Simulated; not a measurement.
# Ba4Sb4Zn2, r2SCAN: a self-consistent calculation at fixed positions

Program: an electronic-structure code (development build), plane waves with its own PAW datasets. The cell matches entry 4315626 of the Crystallography Open Database, at 1.017 times its volume per atom.

## Input

Lengths are in Å, energies in eV and positions fractional. Keys for the starting density, mixing and convergence are left out.

```yaml
crystal:
  lattice:
    - [0.0, 0.0, 6.998849]
    - [7.10625, -3.616178, 3.499425]
    - [7.10625, 3.616178, -3.499425]
  atoms:
    - { symbol: Ba, position: [0.29777, 0.06494, 0.66048] }
    - { symbol: Ba, position: [0.70223, 0.93506, 0.33952] }
    - { symbol: Ba, position: [0.20223, 0.66048, 0.06494] }
    - { symbol: Ba, position: [0.79777, 0.33952, 0.93506] }
    - { symbol: Sb, position: [0.29336, 0.81765, 0.40437] }
    - { symbol: Sb, position: [0.70664, 0.18235, 0.59563] }
    - { symbol: Sb, position: [0.20664, 0.40437, 0.81765] }
    - { symbol: Sb, position: [0.79336, 0.59563, 0.18235] }
    - { symbol: Zn, position: [0.25, 0.5, 0.5] }
    - { symbol: Zn, position: [0.75, 0.5, 0.5] }
kpoints:
  mp_grid: { grid: [4, 3, 3], shift: [0.0, 0.0, 0.0] }
magnetization:
  spin_polarized: false
scf:
  occupations: { method: fermi_dirac, width: 0.0238 }
  lower_state_search: "off"
hamiltonian:
  pseudopotentials: { kind: paw }
  xc: r2scan
basis:
  ecutwfc: 500
```

## Result

- Free energy: -56516.4820 eV per cell, -5651.6482 eV per atom (its zero depends on the PAW datasets)
- Energy extrapolated to zero smearing: -56516.4820 eV per cell
- Valence electrons: 124
- k-points at the start of the run: 14
- Spin: not polarised

Electrons near each atom are the smooth valence density's integral over a sphere (radii in Å: Ba 1.40, Sb 1.40, Zn 1.40). The spheres may overlap, only waves up to 11 Å⁻¹ are summed, and the values aren't ionic charges.

| Atom | Electrons |
|---|---|
| Ba 1 | 7.33 |
| Ba 2 | 7.33 |
| Ba 3 | 7.33 |
| Ba 4 | 7.33 |
| Sb 5 | 13.19 |
| Sb 6 | 13.19 |
| Sb 7 | 13.19 |
| Sb 8 | 13.19 |
| Zn 9 | 11.19 |
| Zn 10 | 11.19 |

Long-wave Fourier components of the smooth valence density, as its integral over the cell times exp(-iG·r), in electrons:

| h k l | d, Å | Re | Im |
|---|---|---|---|
| 0 1 1 | 7.106 | 26.9 | 0.00 |
| 0 1 0 | 6.446 | -27.0 | 0.00 |
| 0 0 1 | 6.446 | -27.0 | 0.00 |
| 1 2 0 | 4.105 | 22.3 | 0.00 |
| 1 0 -2 | 4.105 | -22.3 | 0.00 |
| 1 -1 -1 | 4.105 | 22.3 | 0.00 |
| 1 1 1 | 4.105 | -22.3 | 0.00 |
| 0 1 2 | 3.963 | -18.2 | 0.00 |
| 0 2 1 | 3.963 | -18.2 | 0.00 |
| 0 1 -1 | 3.616 | -31.9 | 0.00 |
| 0 2 2 | 3.553 | -36.8 | 0.00 |
| 2 1 -1 | 3.499 | 39.7 | 0.00 |
| 0 2 0 | 3.223 | 13.7 | 0.00 |
| 0 0 2 | 3.223 | 13.7 | 0.00 |

This state isn't known to be the ground state.
